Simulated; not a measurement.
# GeAlBaH, a composed functional: a self-consistent calculation at fixed positions

Program: an electronic-structure code (development build), plane waves with its own PAW datasets. The cell is a crystal's, with a point defect. It was generated, and needn't be a real material.

## Input

Lengths are in Å, energies in eV and positions fractional. Keys for the starting density, mixing and convergence are left out.

```yaml
crystal:
  lattice:
    - [2.104081, 3.649252, -0.004264]
    - [-2.175049, 3.690225, 0.003015]
    - [-0.008739, -0.000866, 5.076472]
  atoms:
    - { symbol: Ge, position: [0.951009, 0.028982, 0.009806] }
    - { symbol: Al, position: [0.64676, 0.680461, 0.552841] }
    - { symbol: Ba, position: [0.352878, 0.32464, 0.420212] }
    - { symbol: H, position: [0.603864, 0.684134, 0.880119] }
kpoints:
  mp_grid: { grid: [3, 3, 2], shift: [0, 0, 0] }
magnetization:
  spin_polarized: false
scf:
  occupations: { method: gaussian, width: 0.0832 }
hamiltonian:
  pseudopotentials: { kind: paw }
  xc:
    exchange: pbe
    correlation: pbe
    exx: [{ coeff: 0.266, omega: 0.555 }, { coeff: 0.081 }]
basis:
  ecutwfc: 420
```

## Result

The hybrid ran on the mesh above. Its free energy and density were then corrected to a 5×5×4 mesh, by adding the change that a PBE run showed between the two meshes.

- Free energy: -10798.5095 eV per cell, -2699.6274 eV per atom (its zero depends on the PAW datasets)
- Valence electrons: 28
- k-points at the start of the run: 10
- Spin: not polarised

Electrons near each atom are the smooth valence density's integral over a sphere (radii in Å: Ge 1.40, Al 1.40, Ba 1.40, H 0.66). The spheres may overlap, only waves up to 11 Å⁻¹ are summed, and the values aren't ionic charges.

| Atom | Electrons |
|---|---|
| Ge 1 | 12.59 |
| Al 2 | 2.53 |
| Ba 3 | 7.73 |
| H 4 | 0.59 |

Long-wave Fourier components of the smooth valence density, as the integral over the cell of the density times exp(-iG·r), in electrons:

| h k l | d, Å | Re | Im |
|---|---|---|---|
| 0 0 1 | 5.076 | 5.20 | -2.79 |
| 0 1 0 | 3.728 | 7.71 | -4.51 |
| 1 1 0 | 3.669 | 7.91 | 3.88 |
| 1 0 0 | 3.666 | 6.19 | 0.81 |
| 0 1 1 | 3.009 | 8.69 | 0.79 |
| 0 1 -1 | 3.001 | 12.9 | 1.00 |
| 1 0 -1 | 2.976 | 12.2 | 5.22 |
| 1 1 -1 | 2.974 | 8.77 | -1.41 |
| 1 1 1 | 2.973 | 12.8 | -1.51 |
| 1 0 1 | 2.967 | 9.22 | 5.08 |
| 0 0 2 | 2.538 | 9.97 | 1.49 |
| 1 2 0 | 2.141 | 9.38 | -0.36 |
| 1 -1 0 | 2.139 | 8.37 | 3.61 |
| 2 1 0 | 2.106 | 8.27 | 3.23 |

This state isn't known to be the ground state.
